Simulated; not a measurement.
# K2F6RhNa, r2SCAN0: a self-consistent calculation at fixed positions

Program: an electronic-structure code (development build), plane waves with its own PAW datasets. The cell matches entry 1539957 of the Crystallography Open Database, at 1.006 times its volume per atom.

## Input

Lengths are in Å, energies in eV and positions fractional. Keys for the starting density, mixing and convergence are left out.

```yaml
crystal:
  lattice:
    - [0.0, 4.189186, 4.189186]
    - [4.189186, 0.0, 4.189186]
    - [4.189186, 4.189186, 0.0]
  atoms:
    - { symbol: K, position: [0.25, 0.25, 0.25] }
    - { symbol: K, position: [0.75, 0.75, 0.75] }
    - { symbol: F, position: [0.762, 0.238, 0.238] }
    - { symbol: F, position: [0.238, 0.762, 0.238] }
    - { symbol: F, position: [0.238, 0.762, 0.762] }
    - { symbol: F, position: [0.762, 0.238, 0.762] }
    - { symbol: F, position: [0.238, 0.238, 0.762] }
    - { symbol: F, position: [0.762, 0.762, 0.238] }
    - { symbol: Rh, position: [0.0, 0.0, 0.0] }
    - { symbol: Na, position: [0.5, 0.5, 0.5] }
kpoints:
  mp_grid: { grid: [2, 2, 2], shift: [0, 0, 0] }
magnetization:
  spin_polarized: false
scf:
  occupations: { method: fermi_dirac }
hamiltonian:
  pseudopotentials: { kind: paw }
  xc: r2scan0
basis:
  ecutwfc: 500
```

## Result

The hybrid ran on the mesh above. Its free energy and density were then corrected to a 4×4×4 mesh, by adding the change that an r2SCAN run showed between the two meshes.

- Free energy: -15852.3816 eV per cell, -1585.2382 eV per atom (its zero depends on the PAW datasets)
- Valence electrons: 86
- k-points at the start of the run: 3
- Spin: not polarised

Electrons near each atom are the smooth valence density's integral over a sphere (radii in Å: K 1.40, F 0.96, Rh 1.40, Na 1.40). The spheres may overlap, only waves up to 11 Å⁻¹ are summed, and the values aren't ionic charges.

| Atom | Electrons |
|---|---|
| K 1 | 7.80 |
| K 2 | 7.80 |
| F 3 | 6.76 |
| F 4 | 6.76 |
| F 5 | 6.76 |
| F 6 | 6.76 |
| F 7 | 6.76 |
| F 8 | 6.76 |
| Rh 9 | 16.50 |
| Na 10 | 8.59 |

Long-wave Fourier components of the smooth valence density, as its integral over the cell times exp(-iG·r), in electrons:

| h k l | d, Å | Re | Im |
|---|---|---|---|
| 0 0 1 | 4.837 | 8.87 | 0.00 |
| 0 1 0 | 4.837 | 8.87 | 0.00 |
| 1 0 0 | 4.837 | 8.87 | 0.00 |
| 1 1 1 | 4.837 | 8.87 | 0.00 |
| 0 1 1 | 4.189 | 20.3 | 0.00 |
| 1 0 1 | 4.189 | 20.3 | 0.00 |
| 1 1 0 | 4.189 | 20.3 | 0.00 |
| 0 1 -1 | 2.962 | 16.2 | 0.00 |
| 1 0 -1 | 2.962 | 16.2 | 0.00 |
| 1 1 2 | 2.962 | 16.2 | 0.00 |
| 1 2 1 | 2.962 | 16.2 | 0.00 |
| 1 -1 0 | 2.962 | 16.2 | 0.00 |
| 2 1 1 | 2.962 | 16.2 | 0.00 |
| 0 1 2 | 2.526 | 2.06 | 0.00 |

This state isn't known to be the ground state.
